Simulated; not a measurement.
# Ag6Se4Rb2, r2SCAN: a self-consistent calculation at fixed positions

Program: an electronic-structure code (development build), plane waves with its own PAW datasets. The cell is strained, with displaced atoms. It was generated, and needn't be a real material.

## Input

Lengths are in Å, energies in eV and positions fractional. Keys for the starting density, mixing and convergence are left out.

```yaml
crystal:
  lattice:
    - [0.039543, 4.348324, -0.028988]
    - [7.984109, -2.099446, -0.231791]
    - [3.690026, 0.085448, -7.961742]
  atoms:
    - { symbol: Ag, position: [0.100422, 0.097876, 0.618759] }
    - { symbol: Ag, position: [0.948676, 0.934437, 0.392499] }
    - { symbol: Se, position: [0.545076, 0.051156, 0.783047] }
    - { symbol: Se, position: [0.466562, 0.93746, 0.207181] }
    - { symbol: Ag, position: [0.59121, 0.208149, 0.328787] }
    - { symbol: Ag, position: [0.385864, 0.758422, 0.667978] }
    - { symbol: Ag, position: [0.746272, 0.384342, 0.574185] }
    - { symbol: Ag, position: [0.324151, 0.639511, 0.445003] }
    - { symbol: Se, position: [0.184535, 0.378622, 0.311841] }
    - { symbol: Se, position: [0.813491, 0.595649, 0.738952] }
    - { symbol: Rb, position: [0.114484, 0.296759, 0.953038] }
    - { symbol: Rb, position: [0.814298, 0.724303, 0.054667] }
kpoints:
  mp_grid: { grid: [4, 3, 3], shift: [0.5, 0.0, 0.5] }
magnetization:
  spin_polarized: false
scf:
  occupations: { method: fermi_dirac }
  lower_state_search: "off"
hamiltonian:
  pseudopotentials: { kind: paw }
  xc: r2scan
basis:
  ecutwfc: 500
```

## Result

- Free energy: -74096.6724 eV per cell, -6174.7227 eV per atom (its zero depends on the PAW datasets)
- Energy extrapolated to zero smearing: -74096.6711 eV per cell
- Valence electrons: 196
- k-points at the start of the run: 18
- Spin: not polarised

Electrons near each atom are the smooth valence density's integral over a sphere (radii in Å: Ag 1.40, Se 1.40, Rb 1.40). The spheres may overlap, only waves up to 11 Å⁻¹ are summed, and the values aren't ionic charges.

| Atom | Electrons |
|---|---|
| Ag 1 | 18.19 |
| Ag 2 | 18.04 |
| Se 3 | 15.21 |
| Se 4 | 15.16 |
| Ag 5 | 18.13 |
| Ag 6 | 18.23 |
| Ag 7 | 18.11 |
| Ag 8 | 18.21 |
| Se 9 | 15.14 |
| Se 10 | 15.20 |
| Rb 11 | 7.50 |
| Rb 12 | 7.50 |

Long-wave Fourier components of the smooth valence density, as its integral over the cell times exp(-iG·r), in electrons:

| h k l | d, Å | Re | Im |
|---|---|---|---|
| 0 0 1 | 7.844 | -61.4 | 3.71 |
| 0 1 0 | 7.158 | 13.0 | -1.34 |
| 0 1 1 | 7.105 | -7.39 | -4.50 |
| 0 1 -1 | 4.397 | 15.9 | 9.36 |
| 0 1 2 | 4.360 | -5.98 | 2.49 |
| 1 0 0 | 4.173 | -13.0 | -1.75 |
| 1 -1 0 | 4.147 | -18.8 | 4.92 |
| 0 2 1 | 4.003 | 32.5 | 6.26 |
| 1 0 1 | 3.923 | -16.2 | 11.3 |
| 0 0 2 | 3.922 | -26.4 | 2.23 |
| 1 -1 -1 | 3.859 | -13.8 | 0.44 |
| 0 2 0 | 3.579 | 1.34 | -5.09 |
| 0 2 2 | 3.553 | -14.1 | 8.43 |
| 1 -1 1 | 3.500 | 14.5 | -6.36 |

This state isn't known to be the ground state.
